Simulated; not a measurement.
# Mg2Rh12As8, LDA: a self-consistent calculation at fixed positions

Program: an electronic-structure code (development build), plane waves with its own PAW datasets. The cell is a crystal's, with a point defect. It was generated, and needn't be a real material.

## Input

Lengths are in Å, energies in eV and positions fractional. Keys for the starting density, mixing and convergence are left out.

```yaml
crystal:
  lattice:
    - [3.365595, 6.592439, 0.175794]
    - [-3.813089, 6.951639, 3.749177]
    - [0.084975, 0.152617, 7.317822]
  atoms:
    - { symbol: Mg, position: [0.999059, 0.999842, 0.002067] }
    - { symbol: Mg, position: [0.992216, 0.999025, 0.502779] }
    - { symbol: Rh, position: [0.533572, 0.930501, 0.033856] }
    - { symbol: Rh, position: [0.542272, 0.929992, 0.533991] }
    - { symbol: Rh, position: [0.933269, 0.531019, 0.231884] }
    - { symbol: Rh, position: [0.934771, 0.533101, 0.72529] }
    - { symbol: Rh, position: [0.530621, 0.53235, 0.233082] }
    - { symbol: Rh, position: [0.537359, 0.536458, 0.728965] }
    - { symbol: Rh, position: [0.18857, 0.614756, 0.446841] }
    - { symbol: As, position: [0.194953, 0.610419, 0.936231] }
    - { symbol: Rh, position: [0.611936, 0.195364, 0.15461] }
    - { symbol: Rh, position: [0.619822, 0.188237, 0.659666] }
    - { symbol: Rh, position: [0.195514, 0.194226, 0.154028] }
    - { symbol: Rh, position: [0.190449, 0.197452, 0.657155] }
    - { symbol: As, position: [0.338519, 0.327093, 0.332838] }
    - { symbol: As, position: [0.332452, 0.328096, 0.838572] }
    - { symbol: As, position: [0.813225, 0.366419, 0.065158] }
    - { symbol: As, position: [0.814338, 0.373244, 0.562351] }
    - { symbol: As, position: [0.368858, 0.810736, 0.340845] }
    - { symbol: Rh, position: [0.376344, 0.80939, 0.847916] }
    - { symbol: As, position: [0.823159, 0.801849, 0.34489] }
    - { symbol: As, position: [0.809404, 0.818169, 0.841859] }
kpoints:
  mp_grid: { grid: [3, 3, 3], shift: [0.0, 0.0, 0.0] }
magnetization:
  spin_polarized: false
scf:
  occupations: { method: fermi_dirac }
  lower_state_search: "off"
hamiltonian:
  pseudopotentials: { kind: paw }
  xc: lda
basis:
  ecutwfc: 420
```

## Result

- Free energy: -117341.8598 eV per cell, -5333.7209 eV per atom (its zero depends on the PAW datasets)
- Energy extrapolated to zero smearing: -117341.6024 eV per cell
- Valence electrons: 344
- k-points at the start of the run: 14
- Spin: not polarised

Electrons near each atom are the smooth valence density's integral over a sphere (radii in Å: Mg 1.40, Rh 1.40, As 1.40). The spheres may overlap, only waves up to 11 Å⁻¹ are summed, and the values aren't ionic charges.

| Atom | Electrons |
|---|---|
| Mg 1 | 8.83 |
| Mg 2 | 8.81 |
| Rh 3 | 16.34 |
| Rh 4 | 16.29 |
| Rh 5 | 16.32 |
| Rh 6 | 16.36 |
| Rh 7 | 16.33 |
| Rh 8 | 16.32 |
| Rh 9 | 16.44 |
| As 10 | 14.20 |
| Rh 11 | 16.36 |
| Rh 12 | 16.34 |
| Rh 13 | 16.39 |
| Rh 14 | 16.37 |
| As 15 | 14.43 |
| As 16 | 14.48 |
| As 17 | 14.37 |
| As 18 | 14.42 |
| As 19 | 14.23 |
| Rh 20 | 16.35 |
| As 21 | 14.49 |
| As 22 | 14.43 |

Long-wave Fourier components of the smooth valence density, as its integral over the cell times exp(-iG·r), in electrons:

| h k l | d, Å | Re | Im |
|---|---|---|---|
| 1 1 0 | 6.715 | -27.4 | 2.69 |
| 0 1 0 | 6.560 | -25.5 | -4.60 |
| 0 0 1 | 6.395 | -0.72 | 1.39 |
| 0 1 1 | 6.379 | 1.98 | -0.40 |
| 1 0 0 | 6.156 | -27.4 | -2.85 |
| 1 1 1 | 5.314 | 1.85 | -3.85 |
| 1 0 -1 | 5.067 | -3.34 | -0.89 |
| 1 2 1 | 4.281 | 0.50 | 0.00 |
| 1 1 -1 | 4.157 | -0.58 | -2.15 |
| 1 0 1 | 3.993 | -4.45 | -1.95 |
| 1 2 0 | 3.939 | -13.0 | 2.98 |
| 1 -1 -1 | 3.877 | 5.42 | 1.68 |
| 0 1 -1 | 3.758 | 4.02 | -3.44 |
| 0 2 1 | 3.748 | -1.66 | 4.57 |

This state isn't known to be the ground state.
